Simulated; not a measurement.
# Yb4Mg2S7, PBE: a self-consistent calculation at fixed positions

Program: an electronic-structure code (development build), plane waves with its own PAW datasets. The cell is a crystal's, with a point defect. It was generated, and needn't be a real material.

## Input

Lengths are in Å, energies in eV and positions fractional. Keys for the starting density, mixing and convergence are left out.

```yaml
crystal:
  lattice:
    - [-0.001488, 5.462031, 5.454825]
    - [5.45665, 0.001252, 5.452085]
    - [5.459195, 5.461836, -0.001293]
  atoms:
    - { symbol: Yb, position: [0.598933, 0.654167, 0.618598] }
    - { symbol: Yb, position: [0.127527, 0.622597, 0.612428] }
    - { symbol: Yb, position: [0.570097, 0.646964, 0.132452] }
    - { symbol: Yb, position: [0.692376, 0.064206, 0.630897] }
    - { symbol: Mg, position: [0.981876, 0.96828, 0.015369] }
    - { symbol: Mg, position: [0.292126, 0.232336, 0.258467] }
    - { symbol: S, position: [0.388531, 0.368014, 0.367357] }
    - { symbol: S, position: [0.400755, 0.859965, 0.861419] }
    - { symbol: S, position: [0.394947, 0.35755, 0.908456] }
    - { symbol: S, position: [0.869372, 0.377925, 0.87767] }
    - { symbol: S, position: [0.86864, 0.372302, 0.390624] }
    - { symbol: S, position: [0.885095, 0.844097, 0.883044] }
    - { symbol: S, position: [0.398436, 0.883941, 0.355694] }
kpoints:
  mp_grid: { grid: [3, 3, 3], shift: [0.0, 0.0, 0.0] }
magnetization:
  spin_polarized: false
scf:
  occupations: { method: fermi_dirac }
  lower_state_search: "off"
hamiltonian:
  pseudopotentials: { kind: paw }
  xc: pbe
basis:
  ecutwfc: 420
```

## Result

- Free energy: -65358.5661 eV per cell, -5027.5820 eV per atom (its zero depends on the PAW datasets)
- Energy extrapolated to zero smearing: -65358.2135 eV per cell
- Valence electrons: 158
- k-points at the start of the run: 14
- Spin: not polarised

Electrons near each atom are the smooth valence density's integral over a sphere (radii in Å: Yb 1.40, Mg 1.40, S 1.32). The spheres may overlap, only waves up to 11 Å⁻¹ are summed, and the values aren't ionic charges.

| Atom | Electrons |
|---|---|
| Yb 1 | 22.12 |
| Yb 2 | 21.98 |
| Yb 3 | 22.17 |
| Yb 4 | 22.07 |
| Mg 5 | 8.92 |
| Mg 6 | 9.62 |
| S 7 | 5.51 |
| S 8 | 5.54 |
| S 9 | 5.34 |
| S 10 | 5.29 |
| S 11 | 5.30 |
| S 12 | 5.55 |
| S 13 | 5.56 |

Long-wave Fourier components of the smooth valence density, as its integral over the cell times exp(-iG·r), in electrons:

| h k l | d, Å | Re | Im |
|---|---|---|---|
| 1 0 0 | 6.304 | -28.6 | 17.1 |
| 0 0 1 | 6.304 | -19.3 | 21.4 |
| 1 1 1 | 6.302 | -20.1 | -16.8 |
| 0 1 0 | 6.300 | -15.3 | 30.6 |
| 1 0 1 | 5.461 | -13.6 | 9.71 |
| 0 1 1 | 5.459 | -6.30 | 4.01 |
| 1 1 0 | 5.454 | 3.02 | -0.59 |
| 1 1 2 | 3.861 | 19.0 | -2.28 |
| 1 -1 0 | 3.860 | 13.5 | 24.2 |
| 2 1 1 | 3.860 | 5.70 | -6.80 |
| 1 0 -1 | 3.860 | 19.1 | -11.5 |
| 0 1 -1 | 3.859 | 20.3 | -6.92 |
| 1 2 1 | 3.857 | 11.9 | 1.25 |
| 2 0 1 | 3.293 | 43.9 | 19.9 |

This state isn't known to be the ground state.
